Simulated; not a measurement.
# Ca2V2O6, a composed functional: a self-consistent calculation at fixed positions

Program: an electronic-structure code (development build), plane waves with its own PAW datasets. The cell is a known structure type with other elements put in, at an estimated volume. It was generated, and needn't be a real material.

## Input

Lengths are in Å, energies in eV and positions fractional. Keys for the starting density, mixing and convergence are left out.

```yaml
crystal:
  lattice:
    - [2.38011772, -1.70273891, -4.30467772]
    - [0.0, 2.92646995, -4.30467772]
    - [3.31174171, 1.70273891, 4.30467772]
  atoms:
    - { symbol: Ca, position: [0.367, 0.367, 0.101] }
    - { symbol: Ca, position: [0.633, 0.633, 0.899] }
    - { symbol: V, position: [0.1553, 0.1553, 0.4659] }
    - { symbol: V, position: [0.8447, 0.8447, 0.5341] }
    - { symbol: O, position: [0.553, 0.96, 0.713] }
    - { symbol: O, position: [0.2, 0.553, 0.713] }
    - { symbol: O, position: [0.96, 0.2, 0.713] }
    - { symbol: O, position: [0.447, 0.04, 0.287] }
    - { symbol: O, position: [0.8, 0.447, 0.287] }
    - { symbol: O, position: [0.04, 0.8, 0.287] }
kpoints:
  mp_grid: { grid: [4, 4, 4], shift: [0.0, 0.0, 0.5] }
magnetization:
  spin_polarized: false
scf:
  occupations: { method: fermi_dirac, width: 0.0659 }
  lower_state_search: "off"
hamiltonian:
  pseudopotentials: { kind: paw }
  xc: { exchange: slater, correlation: lyp }
basis:
  ecutwfc: 420
```

## Result

- Free energy: -12480.4841 eV per cell, -1248.0484 eV per atom (its zero depends on the PAW datasets)
- Energy extrapolated to zero smearing: -12480.4028 eV per cell
- Valence electrons: 82
- k-points at the start of the run: 12
- Spin: not polarised

Electrons near each atom are the smooth valence density's integral over a sphere (radii in Å: Ca 1.40, V 1.40, O 0.95). The spheres may overlap, only waves up to 11 Å⁻¹ are summed, and the values aren't ionic charges.

| Atom | Electrons |
|---|---|
| Ca 1 | 8.86 |
| Ca 2 | 8.86 |
| V 3 | 13.43 |
| V 4 | 13.43 |
| O 5 | 5.70 |
| O 6 | 5.70 |
| O 7 | 5.70 |
| O 8 | 5.70 |
| O 9 | 5.70 |
| O 10 | 5.70 |

Long-wave Fourier components of the smooth valence density, as the integral over the cell of the density times exp(-iG·r), in electrons:

| h k l | d, Å | Re | Im |
|---|---|---|---|
| 0 0 1 | 4.834 | -15.7 | 0.00 |
| 1 1 -1 | 4.305 | 5.09 | 0.00 |
| 1 0 0 | 4.305 | 5.09 | 0.00 |
| 0 1 0 | 4.305 | 5.09 | 0.00 |
| 0 1 -1 | 3.828 | -12.9 | 0.00 |
| 1 1 0 | 3.828 | -12.9 | 0.00 |
| 1 0 -1 | 3.828 | -12.9 | 0.00 |
| 1 0 1 | 2.825 | -19.4 | 0.00 |
| 1 1 -2 | 2.825 | -19.4 | 0.00 |
| 0 1 1 | 2.825 | -19.4 | 0.00 |
| 1 2 -1 | 2.603 | 13.5 | 0.00 |
| 2 1 -1 | 2.603 | 13.5 | 0.00 |
| 1 -1 0 | 2.603 | 13.5 | 0.00 |
| 1 1 1 | 2.439 | 6.09 | 0.00 |

This state isn't known to be the ground state.
